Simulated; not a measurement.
# Cr4Ho4O16, PBE +U: a self-consistent calculation at fixed positions

Program: an electronic-structure code (development build), plane waves with its own PAW datasets. The cell is a slab in vacuum. It was generated, and needn't be a real material.

## Input

Lengths are in Å, energies in eV and positions fractional. Keys for the starting density, mixing and convergence are left out.

```yaml
crystal:
  lattice:
    - [5.103721, 0.0, 0.0]
    - [0.114321, -4.959614, 0.0]
    - [0.0, 0.0, 27.43202919]
  atoms:
    - { symbol: Cr, position: [0.502823, 0.759396, 0.45088585], spin: 3.0 }
    - { symbol: Cr, position: [0.984107, 0.323514, 0.66111711], spin: 3.0 }
    - { symbol: Cr, position: [0.002033, 0.776266, 0.33677607], spin: -3.0 }
    - { symbol: Cr, position: [0.479058, 0.307726, 0.556647], spin: -3.0 }
    - { symbol: Ho, position: [0.991544, 0.32097, 0.45119376], spin: 4.0 }
    - { symbol: Ho, position: [0.490004, 0.841528, 0.66004278], spin: 4.0 }
    - { symbol: Ho, position: [0.483347, 0.264693, 0.34462687], spin: -4.0 }
    - { symbol: Ho, position: [0.99722, 0.822072, 0.5578552], spin: -4.0 }
    - { symbol: O, position: [0.635551, 0.533123, 0.41699848] }
    - { symbol: O, position: [0.139322, 0.07355, 0.63090203] }
    - { symbol: O, position: [0.236474, 0.904063, 0.30985677] }
    - { symbol: O, position: [0.741935, 0.449119, 0.52324407] }
    - { symbol: O, position: [0.359656, 0.029897, 0.41627975] }
    - { symbol: O, position: [0.831902, 0.575396, 0.63066775] }
    - { symbol: O, position: [0.757635, 0.61081, 0.31305717] }
    - { symbol: O, position: [0.262898, 0.171271, 0.52484385] }
    - { symbol: O, position: [0.858153, 0.021732, 0.38010482] }
    - { symbol: O, position: [0.33618, 0.553688, 0.58663282] }
    - { symbol: O, position: [0.257402, 0.659917, 0.48157869] }
    - { symbol: O, position: [0.752763, 0.197343, 0.69014323] }
    - { symbol: O, position: [0.117678, 0.512974, 0.37333588] }
    - { symbol: O, position: [0.629862, 0.108926, 0.59048752] }
    - { symbol: O, position: [0.749436, 0.944614, 0.48017721] }
    - { symbol: O, position: [0.245015, 0.461741, 0.68905719] }
kpoints:
  mp_grid: { grid: [4, 4, 1], shift: [0.0, 0.5, 0.0] }
magnetization:
  spin_polarized: true
scf:
  occupations: { method: fermi_dirac }
hamiltonian:
  pseudopotentials: { kind: paw }
  xc: pbe
  hubbard:
    sites:
      - { species: Cr, l: d, u_eff: 5.33 }
      - { species: Ho, l: f, u_eff: 6.34 }
    projectors: all-electron-ortho-atomic
efield:
  axis: 3
  dipole_correction: true
basis:
  ecutwfc: 420
```

## Result

- Free energy: -67857.6073 eV per cell, -2827.4003 eV per atom (its zero depends on the PAW datasets)
- Energy extrapolated to zero smearing: -67857.5996 eV per cell
- Valence electrons: 236
- k-points at the start of the run: 8
- Spin: collinear

Electrons near each atom are the smooth valence density's integral over a sphere (radii in Å: Cr 1.40, Ho 1.40, O 0.95). The spheres may overlap, only waves up to 11 Å⁻¹ are summed, and the values aren't ionic charges. The spin moments are the program's own, from other spheres that don't overlap.

| Atom | Electrons | Spin moment, μB |
|---|---|---|
| Cr 1 | 16.37 | 0.80 |
| Cr 2 | 16.79 | 0.74 |
| Cr 3 | 16.35 | -0.78 |
| Cr 4 | 17.26 | -0.70 |
| Ho 5 | 18.67 | 3.95 |
| Ho 6 | 18.64 | 3.95 |
| Ho 7 | 18.60 | -3.96 |
| Ho 8 | 18.62 | -3.96 |
| O 9 | 5.85 | -0.02 |
| O 10 | 5.81 | -0.01 |
| O 11 | 5.84 | 0.05 |
| O 12 | 5.69 | 0.02 |
| O 13 | 5.67 | -0.03 |
| O 14 | 5.78 | -0.01 |
| O 15 | 5.73 | 0.06 |
| O 16 | 5.87 | 0.01 |
| O 17 | 5.63 | 0.03 |
| O 18 | 5.82 | -0.01 |
| O 19 | 5.84 | -0.04 |
| O 20 | 5.83 | -0.03 |
| O 21 | 5.73 | 0.01 |
| O 22 | 5.92 | 0.01 |
| O 23 | 5.68 | -0.04 |
| O 24 | 5.68 | -0.04 |

Long-wave Fourier components of the smooth valence density, as its integral over the cell times exp(-iG·r), in electrons:

| h k l | d, Å | Re | Im |
|---|---|---|---|
| 0 0 1 | 27.432 | -173 | 3.09 |
| 0 0 2 | 13.716 | 41.1 | -3.39 |
| 0 0 3 | 9.144 | 47.7 | 1.03 |
| 0 0 4 | 6.858 | -41.0 | 1.44 |
| 0 0 5 | 5.486 | -14.9 | -2.21 |
| 1 0 0 | 5.102 | 0.43 | -1.55 |
| 1 0 1 | 5.016 | -1.92 | -0.38 |
| 1 0 -1 | 5.016 | -0.54 | 1.96 |
| 0 1 0 | 4.960 | -3.52 | -2.66 |
| 0 1 1 | 4.880 | 7.77 | 3.98 |
| 0 1 -1 | 4.880 | -1.27 | 0.56 |
| 1 0 2 | 4.782 | 2.62 | 1.07 |
| 1 0 -2 | 4.782 | 3.57 | 0.23 |
| 0 1 2 | 4.664 | -2.51 | -5.73 |

This state isn't known to be the ground state. An open f shell has many self-consistent states, and a run often ends in a higher one.
